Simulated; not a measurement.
# Ta2Dy3N6, PBE: a self-consistent calculation at fixed positions

Program: an electronic-structure code (development build), plane waves with its own PAW datasets. The cell is disordered. It was generated, and needn't be a real material.

## Input

Lengths are in Å, energies in eV and positions fractional. Keys for the starting density, mixing and convergence are left out.

```yaml
crystal:
  lattice:
    - [5.142039, 0.062824, 0.674056]
    - [1.158526, 5.677198, -0.458448]
    - [0.613245, 0.36582, 5.784564]
  atoms:
    - { symbol: Ta, position: [0.959698, 0.733612, 0.958535] }
    - { symbol: Ta, position: [0.862773, 0.266607, 0.960971] }
    - { symbol: Dy, position: [0.433524, 0.402939, 0.693011] }
    - { symbol: Dy, position: [0.400014, 0.967522, 0.985601] }
    - { symbol: Dy, position: [0.033788, 0.294009, 0.41258] }
    - { symbol: "N", position: [0.873486, 0.997691, 0.676017] }
    - { symbol: "N", position: [0.387377, 0.524442, 0.300988] }
    - { symbol: "N", position: [0.625308, 0.716015, 0.530044] }
    - { symbol: "N", position: [0.63583, 0.862839, 0.286311] }
    - { symbol: "N", position: [0.618607, 0.006739, 0.539165] }
    - { symbol: "N", position: [0.991792, 0.71953, 0.554588] }
kpoints:
  mp_grid: { grid: [4, 3, 3], shift: [0.0, 0.0, 0.5] }
magnetization:
  spin_polarized: false
scf:
  occupations: { method: fermi_dirac }
  lower_state_search: "off"
hamiltonian:
  pseudopotentials: { kind: paw }
  xc: pbe
basis:
  ecutwfc: 420
```

## Result

- Free energy: -53962.1042 eV per cell, -4905.6458 eV per atom (its zero depends on the PAW datasets)
- Energy extrapolated to zero smearing: -53961.1290 eV per cell
- Valence electrons: 116
- k-points at the start of the run: 19
- Spin: not polarised

Electrons near each atom are the smooth valence density's integral over a sphere (radii in Å: Ta 1.40, Dy 1.40, N 1.02). The spheres may overlap, only waves up to 11 Å⁻¹ are summed, and the values aren't ionic charges.

| Atom | Electrons |
|---|---|
| Ta 1 | 11.22 |
| Ta 2 | 11.18 |
| Dy 3 | 18.19 |
| Dy 4 | 18.14 |
| Dy 5 | 18.05 |
| N 6 | 4.84 |
| N 7 | 4.42 |
| N 8 | 4.69 |
| N 9 | 4.77 |
| N 10 | 4.81 |
| N 11 | 4.57 |

Long-wave Fourier components of the smooth valence density, as its integral over the cell times exp(-iG·r), in electrons:

| h k l | d, Å | Re | Im |
|---|---|---|---|
| 0 1 0 | 5.690 | 1.23 | -10.3 |
| 0 0 1 | 5.661 | -0.37 | 12.7 |
| 1 0 0 | 4.936 | -1.31 | -0.43 |
| 1 0 1 | 4.256 | -4.70 | -12.3 |
| 1 1 0 | 4.174 | -10.2 | -1.53 |
| 0 1 -1 | 4.106 | 16.0 | 13.5 |
| 0 1 1 | 3.926 | 19.0 | 6.98 |
| 1 1 1 | 3.667 | -19.4 | 4.41 |
| 1 -1 0 | 3.401 | 0.28 | 12.0 |
| 1 0 -1 | 3.347 | -4.04 | 7.03 |
| 1 -1 1 | 3.197 | -7.34 | -12.4 |
| 1 1 -1 | 3.118 | 17.3 | -17.3 |
| 0 2 0 | 2.845 | -3.84 | 22.1 |
| 0 0 2 | 2.830 | 19.7 | 7.16 |

This state isn't known to be the ground state.
